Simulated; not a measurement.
# Te2OsSc6, r2SCAN: a self-consistent calculation at fixed positions

Program: an electronic-structure code (development build), plane waves with its own PAW datasets. The cell is strained, with displaced atoms. It was generated, and needn't be a real material.

## Input

Lengths are in Å, energies in eV and positions fractional. Keys for the starting density, mixing and convergence are left out.

```yaml
crystal:
  lattice:
    - [7.928558, -0.062528, 0.043951]
    - [-4.01843, 6.923735, -0.026684]
    - [0.022267, -0.002754, 3.977978]
  atoms:
    - { symbol: Te, position: [0.30683, 0.640863, 0.004791] }
    - { symbol: Te, position: [0.679582, 0.362232, 0.05948] }
    - { symbol: Os, position: [0.002018, 0.001987, 0.485735] }
    - { symbol: Sc, position: [0.607424, 0.983547, 0.485182] }
    - { symbol: Sc, position: [0.379685, 0.363142, 0.481338] }
    - { symbol: Sc, position: [0.007383, 0.595681, 0.549489] }
    - { symbol: Sc, position: [0.206046, 0.969833, 0.995684] }
    - { symbol: Sc, position: [0.781627, 0.774281, 0.977151] }
    - { symbol: Sc, position: [0.998867, 0.241414, 0.018115] }
kpoints:
  mp_grid: { grid: [3, 3, 5], shift: [0.5, 0.0, 0.5] }
magnetization:
  spin_polarized: false
scf:
  occupations: { method: cold, width: 0.0101 }
  lower_state_search: "off"
hamiltonian:
  pseudopotentials: { kind: paw }
  xc: r2scan
basis:
  ecutwfc: 500
```

## Result

- Free energy: -38236.9905 eV per cell, -4248.5545 eV per atom (its zero depends on the PAW datasets)
- Energy extrapolated to zero smearing: -38236.9905 eV per cell
- Valence electrons: 114
- k-points at the start of the run: 23
- Spin: not polarised

Electrons near each atom are the smooth valence density's integral over a sphere (radii in Å: Te 1.40, Os 1.40, Sc 1.40). The spheres may overlap, only waves up to 11 Å⁻¹ are summed, and the values aren't ionic charges.

| Atom | Electrons |
|---|---|
| Te 1 | 14.25 |
| Te 2 | 14.23 |
| Os 3 | 14.94 |
| Sc 4 | 9.31 |
| Sc 5 | 9.38 |
| Sc 6 | 9.45 |
| Sc 7 | 9.62 |
| Sc 8 | 9.62 |
| Sc 9 | 9.55 |

Long-wave Fourier components of the smooth valence density, as the integral over the cell of the density times exp(-iG·r), in electrons:

| h k l | d, Å | Re | Im |
|---|---|---|---|
| 1 -1 0 | 6.919 | 6.94 | -0.44 |
| 0 1 0 | 6.892 | 3.07 | 0.89 |
| 1 0 0 | 6.826 | 12.8 | -1.44 |
| 1 -2 0 | 4.003 | 20.3 | 6.36 |
| 0 0 1 | 3.978 | 11.0 | -4.45 |
| 2 -1 0 | 3.964 | 17.4 | -1.58 |
| 1 1 0 | 3.948 | 17.3 | 5.03 |
| 1 -1 1 | 3.464 | -8.82 | -1.29 |
| 2 -2 0 | 3.460 | 1.23 | -4.68 |
| 1 0 1 | 3.450 | -1.79 | 3.56 |
| 0 1 -1 | 3.447 | -5.61 | 2.65 |
| 0 2 0 | 3.446 | 7.68 | 5.63 |
| 0 1 1 | 3.443 | -18.2 | 2.98 |
| 1 -1 -1 | 3.433 | -7.35 | -0.40 |

This state isn't known to be the ground state.
